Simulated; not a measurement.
# U2Ge2Pt2, a composed functional: a self-consistent calculation at fixed positions

Program: an electronic-structure code (development build), plane waves with its own PAW datasets. The cell matches entry 1535513 of the Crystallography Open Database, at 1.028 times its volume per atom.

## Input

Lengths are in Å, energies in eV and positions fractional. Keys for the starting density, mixing and convergence are left out.

```yaml
crystal:
  lattice:
    - [-2.184672, 3.62788, 3.793676]
    - [4.369344, 0.0, 0.0]
    - [2.184672, 3.62788, -3.793676]
  atoms:
    - { symbol: U, position: [0.2031, 0.7031, 0.7969] }
    - { symbol: U, position: [0.6375, 0.6375, 0.3625] }
    - { symbol: Ge, position: [0.6082, 0.3287, 0.9508] }
    - { symbol: Ge, position: [0.0492, 0.3287, 0.3918] }
    - { symbol: Pt, position: [0.208, 0.9995, 0.209] }
    - { symbol: Pt, position: [0.791, 0.9995, 0.792] }
kpoints:
  mp_grid: { grid: [2, 3, 2], shift: [0, 0, 0] }
magnetization:
  spin_polarized: false
scf:
  occupations: { method: fermi_dirac }
hamiltonian:
  pseudopotentials: { kind: paw }
  xc: { exchange: pbesol, correlation: pbesol, exx: { coeff: 0.182 } }
basis:
  ecutwfc: 420
```

## Result

The hybrid ran on the mesh above. Its free energy and density were then corrected to a 4×5×4 mesh, by adding the change that a PBEsol run showed between the two meshes.

- Free energy: -61230.9005 eV per cell, -10205.1501 eV per atom (its zero depends on the PAW datasets)
- Valence electrons: 92
- Spin: not polarised

Electrons near each atom are the smooth valence density's integral over a sphere (radii in Å: U 1.40, Ge 1.40, Pt 1.40). The spheres may overlap, only waves up to 11 Å⁻¹ are summed, and the values aren't ionic charges.

| Atom | Electrons |
|---|---|
| U 1 | 10.79 |
| U 2 | 10.76 |
| Ge 3 | 13.25 |
| Ge 4 | 13.25 |
| Pt 5 | 17.18 |
| Pt 6 | 17.18 |

Long-wave Fourier components of the smooth valence density, as the integral over the cell of the density times exp(-iG·r), in electrons:

| h k l | d, Å | Re | Im |
|---|---|---|---|
| 1 0 0 | 5.244 | 6.35 | 2.01 |
| 0 0 1 | 5.244 | 6.35 | -2.01 |
| 1 0 -1 | 3.794 | 6.63 | 6.81 |
| 0 1 0 | 3.786 | 8.70 | -6.29 |
| 1 -1 -1 | 3.786 | 8.71 | -6.28 |
| 0 1 1 | 3.743 | 2.69 | 0.01 |
| 1 -1 0 | 3.743 | 2.69 | 0.00 |
| 1 0 1 | 3.628 | -27.6 | 0.03 |
| 0 1 -1 | 2.664 | 9.64 | -4.55 |
| 1 1 0 | 2.664 | 9.64 | -4.55 |
| 1 -1 -2 | 2.664 | 9.63 | -4.56 |
| 2 -1 -1 | 2.664 | 9.63 | -4.55 |
| 2 0 0 | 2.622 | -11.3 | -20.4 |
| 0 0 2 | 2.622 | -11.3 | 20.3 |

This state isn't known to be the ground state.
